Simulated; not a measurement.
# O6KClAs4, a composed functional: a self-consistent calculation at fixed positions

Program: an electronic-structure code (development build), plane waves with its own PAW datasets. The cell is strained, with displaced atoms. It was generated, and needn't be a real material.

## Input

Lengths are in Å, energies in eV and positions fractional. Keys for the starting density, mixing and convergence are left out.

```yaml
crystal:
  lattice:
    - [5.415881, -0.067952, 0.00545]
    - [-2.766788, 4.680018, -0.015874]
    - [0.009215, -0.025671, 9.127247]
  atoms:
    - { symbol: O, position: [0.525417, 0.057459, 0.323376] }
    - { symbol: O, position: [0.4564, 0.462956, 0.309461] }
    - { symbol: O, position: [0.001837, 0.498235, 0.313203] }
    - { symbol: O, position: [0.012647, 0.468764, 0.686848] }
    - { symbol: O, position: [0.501147, 0.503701, 0.692376] }
    - { symbol: O, position: [0.522512, 0.020622, 0.691855] }
    - { symbol: K, position: [0.987158, 0.005794, 0.515183] }
    - { symbol: Cl, position: [0.970419, 0.983788, 0.989853] }
    - { symbol: As, position: [0.322208, 0.676427, 0.219829] }
    - { symbol: As, position: [0.70038, 0.330196, 0.19271] }
    - { symbol: As, position: [0.367787, 0.656788, 0.788667] }
    - { symbol: As, position: [0.679312, 0.346724, 0.783765] }
kpoints:
  mp_grid: { grid: [4, 4, 2], shift: [0.0, 0.5, 0.5] }
magnetization:
  spin_polarized: false
scf:
  occupations: { method: fermi_dirac }
  lower_state_search: "off"
hamiltonian:
  pseudopotentials: { kind: paw }
  xc: { exchange: b88, correlation: lyp }
basis:
  ecutwfc: 420
```

## Result

- Free energy: -25510.4400 eV per cell, -2125.8700 eV per atom (its zero depends on the PAW datasets)
- Energy extrapolated to zero smearing: -25510.4400 eV per cell
- Valence electrons: 112
- k-points at the start of the run: 16
- Spin: not polarised

Electrons near each atom are the smooth valence density's integral over a sphere (radii in Å: O 0.95, K 1.40, Cl 1.28, As 1.40). The spheres may overlap, only waves up to 11 Å⁻¹ are summed, and the values aren't ionic charges.

| Atom | Electrons |
|---|---|
| O 1 | 5.72 |
| O 2 | 5.62 |
| O 3 | 5.86 |
| O 4 | 5.75 |
| O 5 | 5.97 |
| O 6 | 5.79 |
| K 7 | 7.78 |
| Cl 8 | 6.15 |
| As 9 | 14.87 |
| As 10 | 14.79 |
| As 11 | 15.25 |
| As 12 | 15.27 |

Long-wave Fourier components of the smooth valence density, as its integral over the cell times exp(-iG·r), in electrons:

| h k l | d, Å | Re | Im |
|---|---|---|---|
| 0 0 1 | 9.127 | -1.00 | 1.84 |
| 1 -1 0 | 4.730 | -23.2 | 4.19 |
| 0 1 0 | 4.645 | -23.7 | -4.15 |
| 1 0 0 | 4.628 | -21.0 | 3.85 |
| 0 0 2 | 4.564 | -52.3 | -1.52 |
| 1 -1 1 | 4.207 | -5.22 | 5.54 |
| 1 -1 -1 | 4.192 | -1.01 | -8.00 |
| 0 1 -1 | 4.149 | -2.98 | 2.46 |
| 0 1 1 | 4.130 | -4.44 | 0.35 |
| 1 0 -1 | 4.129 | 0.08 | 6.08 |
| 1 0 1 | 4.125 | -5.81 | -1.03 |
| 1 -1 2 | 3.292 | 31.9 | 0.36 |
| 1 -1 -2 | 3.277 | 34.3 | -5.11 |
| 0 1 -2 | 3.264 | 36.8 | 1.74 |

This state isn't known to be the ground state.
